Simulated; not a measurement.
# Sr3Sb4Li4, a composed functional: a self-consistent calculation at fixed positions

Program: an electronic-structure code (development build), plane waves with its own PAW datasets. The cell is strained, with displaced atoms. It was generated, and needn't be a real material.

## Input

Lengths are in Å, energies in eV and positions fractional. Keys for the starting density, mixing and convergence are left out.

```yaml
crystal:
  lattice:
    - [-0.025403, 4.697079, -0.055766]
    - [-0.017232, -0.085706, 7.353498]
    - [7.674061, 2.350165, -3.722829]
  atoms:
    - { symbol: Sr, position: [0.49611, 0.995623, 0.993997] }
    - { symbol: Sb, position: [0.995483, 0.310279, 0.996927] }
    - { symbol: Sb, position: [0.005083, 0.68057, 0.994084] }
    - { symbol: Sb, position: [0.282517, 0.209222, 0.42985] }
    - { symbol: Sb, position: [0.71243, 0.794179, 0.571388] }
    - { symbol: Sr, position: [0.373794, 0.628862, 0.266345] }
    - { symbol: Sr, position: [0.630105, 0.368821, 0.738227] }
    - { symbol: Li, position: [0.815677, 0.367382, 0.361256] }
    - { symbol: Li, position: [0.182428, 0.006849, 0.640437] }
    - { symbol: Li, position: [0.824954, 0.983905, 0.349954] }
    - { symbol: Li, position: [0.172823, 0.632023, 0.643784] }
kpoints:
  mp_grid: { grid: [4, 3, 3], shift: [0.5, 0.0, 0.0] }
magnetization:
  spin_polarized: false
scf:
  occupations: { method: fermi_dirac, width: 0.0326 }
  lower_state_search: "off"
hamiltonian:
  pseudopotentials: { kind: paw }
  xc: { exchange: r2scan, correlation: pbesol }
basis:
  ecutwfc: 500
```

## Result

- Free energy: -37553.3905 eV per cell, -3413.9446 eV per atom (its zero depends on the PAW datasets)
- Energy extrapolated to zero smearing: -37553.3905 eV per cell
- Valence electrons: 102
- k-points at the start of the run: 18
- Spin: not polarised

Electrons near each atom are the smooth valence density's integral over a sphere (radii in Å: Sr 1.40, Sb 1.40, Li 1.40). The spheres may overlap, only waves up to 11 Å⁻¹ are summed, and the values aren't ionic charges.

| Atom | Electrons |
|---|---|
| Sr 1 | 8.05 |
| Sb 2 | 13.30 |
| Sb 3 | 13.31 |
| Sb 4 | 13.31 |
| Sb 5 | 13.32 |
| Sr 6 | 8.04 |
| Sr 7 | 8.05 |
| Li 8 | 2.73 |
| Li 9 | 2.79 |
| Li 10 | 2.76 |
| Li 11 | 2.74 |

Long-wave Fourier components of the smooth valence density, as its integral over the cell times exp(-iG·r), in electrons:

| h k l | d, Å | Re | Im |
|---|---|---|---|
| 0 0 1 | 7.678 | 2.83 | 1.17 |
| 0 1 -1 | 6.644 | -6.59 | -0.25 |
| 0 1 0 | 6.618 | -4.81 | -0.11 |
| 1 0 0 | 4.504 | 6.11 | -0.15 |
| 1 0 1 | 4.477 | 6.53 | 0.42 |
| 0 1 -2 | 4.210 | -8.70 | 0.29 |
| 0 1 1 | 4.191 | -10.7 | -0.10 |
| 1 -1 1 | 4.000 | -21.9 | -1.12 |
| 1 1 0 | 3.916 | -20.7 | -0.63 |
| 0 0 2 | 3.839 | 27.1 | 1.83 |
| 0 2 -1 | 3.676 | 17.3 | -0.51 |
| 1 -1 0 | 3.557 | 1.52 | 0.53 |
| 1 -1 2 | 3.538 | 1.67 | -0.22 |
| 1 1 -1 | 3.505 | 3.22 | 0.29 |

This state isn't known to be the ground state.
